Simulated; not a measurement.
# Bi4Nd2, ωPBEh: a self-consistent calculation at fixed positions

Program: an electronic-structure code (development build), plane waves with its own PAW datasets. The cell is a known structure type with other elements put in, at an estimated volume. It was generated, and needn't be a real material.

## Input

Lengths are in Å, energies in eV and positions fractional. Keys for the starting density, mixing and convergence are left out.

```yaml
crystal:
  lattice:
    - [4.52931217, 0.0, 0.0]
    - [0.0, 4.52931217, 0.0]
    - [0.0, 0.0, 9.37523201]
  atoms:
    - { symbol: Bi, position: [0.0, 0.0, 0.0], spin: 0.0 }
    - { symbol: Bi, position: [0.5, 0.5, 0.0], spin: 0.0 }
    - { symbol: Bi, position: [0.5, 0.0, 0.63], spin: 0.0 }
    - { symbol: Bi, position: [0.0, 0.5, 0.37], spin: 0.0 }
    - { symbol: Nd, position: [0.5, 0.0, 0.28], spin: 3.0 }
    - { symbol: Nd, position: [0.0, 0.5, 0.72], spin: -3.0 }
kpoints:
  mp_grid: { grid: [4, 4, 2], shift: [0, 0, 0] }
magnetization:
  spin_polarized: true
scf:
  occupations: { method: fermi_dirac }
hamiltonian:
  pseudopotentials: { kind: paw }
  xc: wpbeh
basis:
  ecutwfc: 420
```

## Result

- Free energy: -64212.1318 eV per cell, -10702.0220 eV per atom (its zero depends on the PAW datasets)
- Energy extrapolated to zero smearing: -64212.0541 eV per cell
- Valence electrons: 88
- k-points at the start of the run: 12
- Spin: collinear
- Total spin moment of the cell: about 0.0 μB

Electrons near each atom are the smooth valence density's integral over a sphere (radii in Å: Bi 1.40, Nd 1.40). The spheres may overlap, only waves up to 11 Å⁻¹ are summed, and the values aren't ionic charges. The spin moments are the program's own, from other spheres that don't overlap.

| Atom | Electrons | Spin moment, μB |
|---|---|---|
| Bi 1 | 12.86 | 0.00 |
| Bi 2 | 12.86 | 0.00 |
| Bi 3 | 12.91 | 0.10 |
| Bi 4 | 12.91 | -0.10 |
| Nd 5 | 11.40 | 3.10 |
| Nd 6 | 11.40 | -3.10 |

Long-wave Fourier components of the smooth valence density, as the integral over the cell of the density times exp(-iG·r), in electrons:

| h k l | d, Å | Re | Im |
|---|---|---|---|
| 0 0 1 | 9.375 | 3.93 | 0.00 |
| 0 0 2 | 4.688 | 2.83 | 0.00 |
| 0 1 1 | 4.078 | 0.00 | -2.16 |
| 0 1 -1 | 4.078 | 0.00 | 2.16 |
| 1 0 1 | 4.078 | 0.00 | 2.16 |
| 1 0 -1 | 4.078 | 0.00 | -2.16 |
| 0 1 2 | 3.257 | 0.00 | -12.0 |
| 0 1 -2 | 3.257 | 0.00 | 12.0 |
| 1 0 2 | 3.257 | 0.00 | 12.0 |
| 1 0 -2 | 3.257 | 0.00 | -12.0 |
| 1 1 0 | 3.203 | -13.8 | 0.00 |
| 1 -1 0 | 3.203 | -13.8 | 0.00 |
| 0 0 3 | 3.125 | 36.3 | 0.00 |
| 1 1 1 | 3.031 | 29.2 | 0.00 |

This state isn't known to be the ground state. A hybrid can settle in a wrong state on a partly filled d or f shell, so these values are doubtful.
